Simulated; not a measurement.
# Au2Se4Fe2, PBE: a self-consistent calculation at fixed positions

Program: an electronic-structure code (development build), plane waves with its own PAW datasets. The cell is a known structure type with other elements put in, at an estimated volume. It was generated, and needn't be a real material.

## Input

Lengths are in Å, energies in eV and positions fractional. Keys for the starting density, mixing and convergence are left out.

```yaml
crystal:
  lattice:
    - [0.0, 5.834196, 0.0]
    - [5.834196, 0.0, 0.0]
    - [2.917098, 2.917098, -5.3085]
  atoms:
    - { symbol: Au, position: [0.0, 0.0, 0.0] }
    - { symbol: Au, position: [0.75, 0.25, 0.5] }
    - { symbol: Se, position: [0.375, 0.415, 0.75] }
    - { symbol: Se, position: [0.585, 0.125, 0.25] }
    - { symbol: Se, position: [0.875, 0.835, 0.75] }
    - { symbol: Se, position: [0.165, 0.625, 0.25] }
    - { symbol: Fe, position: [0.5, 0.5, 0.0] }
    - { symbol: Fe, position: [0.25, 0.75, 0.5] }
kpoints:
  mp_grid: { grid: [4, 4, 4], shift: [0.0, 0.0, 0.0] }
magnetization:
  spin_polarized: false
scf:
  occupations: { method: fermi_dirac }
  lower_state_search: "off"
hamiltonian:
  pseudopotentials: { kind: paw }
  xc: pbe
basis:
  ecutwfc: 420
```

## Result

- Free energy: -57135.4961 eV per cell, -7141.9370 eV per atom (its zero depends on the PAW datasets)
- Energy extrapolated to zero smearing: -57135.3521 eV per cell
- Valence electrons: 134
- k-points at the start of the run: 13
- Spin: not polarised

Electrons near each atom are the smooth valence density's integral over a sphere (radii in Å: Au 1.40, Se 1.40, Fe 1.40). The spheres may overlap, only waves up to 11 Å⁻¹ are summed, and the values aren't ionic charges.

| Atom | Electrons |
|---|---|
| Au 1 | 17.83 |
| Au 2 | 17.83 |
| Se 3 | 15.16 |
| Se 4 | 15.16 |
| Se 5 | 15.16 |
| Se 6 | 15.16 |
| Fe 7 | 15.84 |
| Fe 8 | 15.84 |

Long-wave Fourier components of the smooth valence density, as its integral over the cell times exp(-iG·r), in electrons:

| h k l | d, Å | Re | Im |
|---|---|---|---|
| 0 1 0 | 5.113 | -3.00 | 3.00 |
| 0 1 1 | 5.113 | -3.00 | -3.00 |
| 1 0 0 | 5.113 | -3.00 | -3.00 |
| 1 0 1 | 5.113 | -3.00 | 3.00 |
| 1 1 0 | 3.257 | 48.9 | 44.1 |
| 1 1 2 | 3.257 | 48.9 | -44.1 |
| 1 -1 1 | 3.257 | 48.9 | 44.1 |
| 1 -1 -1 | 3.257 | 48.9 | -44.1 |
| 0 1 2 | 3.026 | 4.15 | -4.15 |
| 0 1 -1 | 3.026 | 4.15 | 4.15 |
| 1 0 2 | 3.026 | 4.15 | 4.15 |
| 1 0 -1 | 3.026 | 4.15 | -4.15 |
| 0 2 1 | 2.917 | 5.41 | 0.00 |
| 2 0 1 | 2.917 | 5.41 | 0.00 |

This state isn't known to be the ground state.
